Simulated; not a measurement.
# IrHf, r2SCAN: a self-consistent calculation at fixed positions

Program: an electronic-structure code (development build), plane waves with its own PAW datasets. The cell is a known structure type with other elements put in, at an estimated volume. It was generated, and needn't be a real material.

## Input

Lengths are in Å, energies in eV and positions fractional. Keys for the starting density, mixing and convergence are left out.

```yaml
crystal:
  lattice:
    - [3.213642, 0.0, 0.0]
    - [0.0, 3.213642, 0.0]
    - [0.0, 0.0, 3.213642]
  atoms:
    - { symbol: Ir, position: [0.0, 0.0, 0.0] }
    - { symbol: Hf, position: [0.5, 0.5, 0.5] }
kpoints:
  mp_grid: { grid: [6, 6, 6], shift: [0.0, 0.0, 0.0] }
magnetization:
  spin_polarized: false
scf:
  occupations: { method: cold, width: 0.0175 }
  lower_state_search: "off"
hamiltonian:
  pseudopotentials: { kind: paw }
  xc: r2scan
basis:
  ecutwfc: 500
```

## Result

- Free energy: -27683.6298 eV per cell, -13841.8149 eV per atom (its zero depends on the PAW datasets)
- Energy extrapolated to zero smearing: -27683.6297 eV per cell
- Valence electrons: 43
- k-points at the start of the run: 20
- Spin: not polarised

Electrons near each atom are the smooth valence density's integral over a sphere (radii in Å: Ir 1.40, Hf 1.40). The spheres may overlap, only waves up to 11 Å⁻¹ are summed, and the values aren't ionic charges.

| Atom | Electrons |
|---|---|
| Ir 1 | 16.24 |
| Hf 2 | 24.18 |

Long-wave Fourier components of the smooth valence density, as its integral over the cell times exp(-iG·r), in electrons:

| h k l | d, Å | Re | Im |
|---|---|---|---|
| 0 0 1 | 3.214 | -7.47 | 0.00 |
| 0 1 0 | 3.214 | -7.47 | 0.00 |
| 1 0 0 | 3.214 | -7.47 | 0.00 |
| 0 1 1 | 2.272 | 20.9 | 0.00 |
| 0 1 -1 | 2.272 | 20.9 | 0.00 |
| 1 0 1 | 2.272 | 20.9 | 0.00 |
| 1 0 -1 | 2.272 | 20.9 | 0.00 |
| 1 1 0 | 2.272 | 20.9 | 0.00 |
| 1 -1 0 | 2.272 | 20.9 | 0.00 |
| 1 1 1 | 1.855 | -6.26 | 0.00 |
| 1 1 -1 | 1.855 | -6.26 | 0.00 |
| 1 -1 1 | 1.855 | -6.26 | 0.00 |
| 1 -1 -1 | 1.855 | -6.26 | 0.00 |
| 0 0 2 | 1.607 | 12.4 | 0.00 |

This state isn't known to be the ground state.
